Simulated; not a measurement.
# Ce4H7W, a composed functional: a self-consistent calculation at fixed positions

Program: an electronic-structure code (development build), plane waves with its own PAW datasets. The cell is a crystal's, with a point defect. It was generated, and needn't be a real material.

## Input

Lengths are in Å, energies in eV and positions fractional. Keys for the starting density, mixing and convergence are left out.

```yaml
crystal:
  lattice:
    - [-2.807061, 0.005114, 2.790669]
    - [2.770642, -5.600515, 2.744021]
    - [2.838104, 5.678206, 2.831941]
  atoms:
    - { symbol: Ce, position: [0.997314, 0.985626, 0.988927] }
    - { symbol: Ce, position: [0.983437, 0.503875, 0.524151] }
    - { symbol: Ce, position: [0.491646, 0.007418, 0.50126] }
    - { symbol: Ce, position: [0.509385, 0.507491, 0.011615] }
    - { symbol: H, position: [0.995655, 0.12954, 0.372587] }
    - { symbol: H, position: [0.004369, 0.63659, 0.875455] }
    - { symbol: H, position: [0.481778, 0.127558, 0.867295] }
    - { symbol: H, position: [0.499576, 0.636865, 0.363432] }
    - { symbol: H, position: [0.985658, 0.3697, 0.132582] }
    - { symbol: H, position: [0.02018, 0.857987, 0.611011] }
    - { symbol: H, position: [0.509482, 0.371449, 0.627713] }
    - { symbol: W, position: [0.496795, 0.872242, 0.132389] }
kpoints:
  mp_grid: { grid: [5, 3, 3], shift: [0.0, 0.5, 0.0] }
magnetization:
  spin_polarized: false
scf:
  occupations: { method: gaussian, width: 0.0676 }
  lower_state_search: "off"
hamiltonian:
  pseudopotentials: { kind: paw }
  xc: { exchange: { b88: 0.55, slater: 0.45 }, correlation: lyp }
basis:
  ecutwfc: 420
```

## Result

- Free energy: -36242.0328 eV per cell, -3020.1694 eV per atom (its zero depends on the PAW datasets)
- Energy extrapolated to zero smearing: -36242.0036 eV per cell
- Valence electrons: 69
- k-points at the start of the run: 23
- Spin: not polarised

Electrons near each atom are the smooth valence density's integral over a sphere (radii in Å: Ce 1.40, H 0.66, W 1.40). The spheres may overlap, only waves up to 11 Å⁻¹ are summed, and the values aren't ionic charges.

| Atom | Electrons |
|---|---|
| Ce 1 | 9.79 |
| Ce 2 | 9.27 |
| Ce 3 | 9.57 |
| Ce 4 | 9.63 |
| H 5 | 0.64 |
| H 6 | 0.67 |
| H 7 | 0.64 |
| H 8 | 0.65 |
| H 9 | 0.65 |
| H 10 | 0.67 |
| H 11 | 0.67 |
| W 12 | 13.50 |

Long-wave Fourier components of the smooth valence density, as its integral over the cell times exp(-iG·r), in electrons:

| h k l | d, Å | Re | Im |
|---|---|---|---|
| 0 0 1 | 6.535 | 7.64 | -6.98 |
| 0 1 0 | 6.416 | 7.85 | 9.28 |
| 0 1 -1 | 5.638 | -0.88 | 12.2 |
| 1 0 0 | 3.958 | -8.91 | 0.57 |
| 0 1 1 | 3.954 | 8.78 | 0.77 |
| 0 1 -2 | 3.421 | -5.70 | 2.40 |
| 1 0 -1 | 3.390 | -5.13 | -7.30 |
| 1 0 1 | 3.381 | -5.14 | 7.35 |
| 1 -1 0 | 3.378 | -5.59 | 3.59 |
| 0 2 -1 | 3.369 | -5.82 | 5.37 |
| 1 1 0 | 3.359 | -5.13 | -6.37 |
| 0 0 2 | 3.267 | 19.6 | -9.10 |
| 1 -1 1 | 3.244 | 21.5 | 7.31 |
| 1 1 -1 | 3.236 | 21.3 | -6.11 |

This state isn't known to be the ground state.
